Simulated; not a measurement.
# MgRh6As4, a composed functional: a self-consistent calculation at fixed positions

Program: an electronic-structure code (development build), plane waves with its own PAW datasets. The cell matches entry 1522254 of the Crystallography Open Database, at 1.035 times its volume per atom.

## Input

Lengths are in Å, energies in eV and positions fractional. Keys for the starting density, mixing and convergence are left out.

```yaml
crystal:
  lattice:
    - [7.35475557, 0.0, 0.0]
    - [-3.67737778, 6.36940444, 0.0]
    - [0.0, 0.0, 3.65360708]
  atoms:
    - { symbol: Mg, position: [0.0, 0.0, 0.0] }
    - { symbol: Rh, position: [0.5346, 0.4654, 0.0] }
    - { symbol: Rh, position: [0.9308, 0.4654, 0.0] }
    - { symbol: Rh, position: [0.5346, 0.0692, 0.0] }
    - { symbol: Rh, position: [0.1939, 0.8061, 0.5] }
    - { symbol: Rh, position: [0.6122, 0.8061, 0.5] }
    - { symbol: Rh, position: [0.1939, 0.3878, 0.5] }
    - { symbol: As, position: [0.3333, 0.6667, 0.0] }
    - { symbol: As, position: [0.8133, 0.1867, 0.5] }
    - { symbol: As, position: [0.3734, 0.1867, 0.5] }
    - { symbol: As, position: [0.8133, 0.6266, 0.5] }
kpoints:
  mp_grid: { grid: [3, 3, 5], shift: [0.0, 0.0, 0.0] }
magnetization:
  spin_polarized: false
scf:
  occupations: { method: gaussian, width: 0.0493 }
  lower_state_search: "off"
hamiltonian:
  pseudopotentials: { kind: paw }
  xc: { exchange: b88, correlation: pbe }
basis:
  ecutwfc: 420
```

## Result

- Free energy: -59918.8849 eV per cell, -5447.1714 eV per atom (its zero depends on the PAW datasets)
- Energy extrapolated to zero smearing: -59918.8799 eV per cell
- Valence electrons: 172
- k-points at the start of the run: 12
- Spin: not polarised

Electrons near each atom are the smooth valence density's integral over a sphere (radii in Å: Mg 1.40, Rh 1.40, As 1.40). The spheres may overlap, only waves up to 11 Å⁻¹ are summed, and the values aren't ionic charges.

| Atom | Electrons |
|---|---|
| Mg 1 | 8.80 |
| Rh 2 | 16.41 |
| Rh 3 | 16.41 |
| Rh 4 | 16.41 |
| Rh 5 | 16.45 |
| Rh 6 | 16.45 |
| Rh 7 | 16.45 |
| As 8 | 14.54 |
| As 9 | 14.44 |
| As 10 | 14.44 |
| As 11 | 14.44 |

Long-wave Fourier components of the smooth valence density, as its integral over the cell times exp(-iG·r), in electrons:

| h k l | d, Å | Re | Im |
|---|---|---|---|
| 1 -1 0 | 6.369 | -13.8 | 2.14 |
| 0 1 0 | 6.369 | -13.7 | 2.14 |
| 1 0 0 | 6.369 | -13.7 | -2.14 |
| 1 -2 0 | 3.677 | -7.31 | 0.01 |
| 2 -1 0 | 3.677 | -7.31 | 0.01 |
| 1 1 0 | 3.677 | -7.31 | 0.00 |
| 0 0 1 | 3.654 | -14.8 | 0.00 |
| 2 -2 0 | 3.185 | -0.47 | -7.57 |
| 0 2 0 | 3.185 | -0.49 | -7.57 |
| 2 0 0 | 3.185 | -0.49 | 7.57 |
| 1 -1 1 | 3.169 | -9.75 | -2.64 |
| 1 -1 -1 | 3.169 | -9.75 | -2.64 |
| 0 1 1 | 3.169 | -9.75 | -2.63 |
| 0 1 -1 | 3.169 | -9.75 | -2.63 |

This state isn't known to be the ground state.
